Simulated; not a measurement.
# Nd2Cl2O4H4, a composed functional: a self-consistent calculation at fixed positions

Program: an electronic-structure code (development build), plane waves with its own PAW datasets. The cell is strained, with displaced atoms. It was generated, and needn't be a real material.

## Input

Lengths are in Å, energies in eV and positions fractional. Keys for the starting density, mixing and convergence are left out.

```yaml
crystal:
  lattice:
    - [6.179783, -0.006775, -0.053811]
    - [-0.004232, 3.891296, -0.033533]
    - [-2.741042, -0.051235, 6.24618]
  atoms:
    - { symbol: Nd, position: [0.305488, 0.260834, 0.149395] }
    - { symbol: Nd, position: [0.701197, 0.752104, 0.857242] }
    - { symbol: Cl, position: [0.230509, 0.754282, 0.408962] }
    - { symbol: Cl, position: [0.738191, 0.233177, 0.560191] }
    - { symbol: O, position: [0.095765, 0.724139, 0.936803] }
    - { symbol: O, position: [0.909664, 0.237551, 0.079176] }
    - { symbol: H, position: [0.115291, 0.750924, 0.780978] }
    - { symbol: H, position: [0.882124, 0.268904, 0.20896] }
    - { symbol: O, position: [0.575209, 0.75373, 0.159328] }
    - { symbol: O, position: [0.432092, 0.262013, 0.839846] }
    - { symbol: H, position: [0.717245, 0.734567, 0.30091] }
    - { symbol: H, position: [0.285833, 0.267029, 0.690362] }
kpoints:
  mp_grid: { grid: [3, 5, 3], shift: [0.0, 0.0, 0.0] }
magnetization:
  spin_polarized: false
scf:
  occupations: { method: fermi_dirac, width: 0.0351 }
  lower_state_search: "off"
hamiltonian:
  pseudopotentials: { kind: paw }
  xc: { exchange: { pbe: 0.4, rpw86: 0.6 }, correlation: pbe }
basis:
  ecutwfc: 420
```

## Result

- Free energy: -19268.1611 eV per cell, -1605.6801 eV per atom (its zero depends on the PAW datasets)
- Energy extrapolated to zero smearing: -19268.0398 eV per cell
- Valence electrons: 70
- k-points at the start of the run: 23
- Spin: not polarised

Electrons near each atom are the smooth valence density's integral over a sphere (radii in Å: Nd 1.40, Cl 1.28, O 0.95, H 0.66). The spheres may overlap, only waves up to 11 Å⁻¹ are summed, and the values aren't ionic charges.

| Atom | Electrons |
|---|---|
| Nd 1 | 11.50 |
| Nd 2 | 11.48 |
| Cl 3 | 6.28 |
| Cl 4 | 6.28 |
| O 5 | 5.77 |
| O 6 | 5.89 |
| H 7 | 0.73 |
| H 8 | 1.04 |
| O 9 | 5.81 |
| O 10 | 5.76 |
| H 11 | 0.96 |
| H 12 | 0.87 |

Long-wave Fourier components of the smooth valence density, as the integral over the cell of the density times exp(-iG·r), in electrons:

| h k l | d, Å | Re | Im |
|---|---|---|---|
| 0 0 1 | 6.221 | 19.3 | -1.85 |
| 1 0 0 | 5.637 | -6.68 | 0.27 |
| 1 0 -1 | 5.429 | 11.0 | 0.52 |
| 0 1 0 | 3.891 | -0.73 | -0.01 |
| 1 0 1 | 3.521 | -8.13 | -0.75 |
| 1 0 -2 | 3.370 | 8.92 | 1.04 |
| 0 1 -1 | 3.325 | 2.76 | 1.03 |
| 0 1 1 | 3.273 | -5.12 | 0.48 |
| 1 -1 0 | 3.216 | 5.01 | 0.68 |
| 1 1 0 | 3.189 | -4.95 | 2.62 |
| 1 1 -1 | 3.172 | -3.94 | 0.91 |
| 1 -1 -1 | 3.153 | 4.04 | 0.81 |
| 0 0 2 | 3.111 | 0.72 | 0.26 |
| 2 0 -1 | 3.087 | 2.11 | 0.50 |

This state isn't known to be the ground state. Spin polarisation was switched off, and a magnetic state may lie much lower.
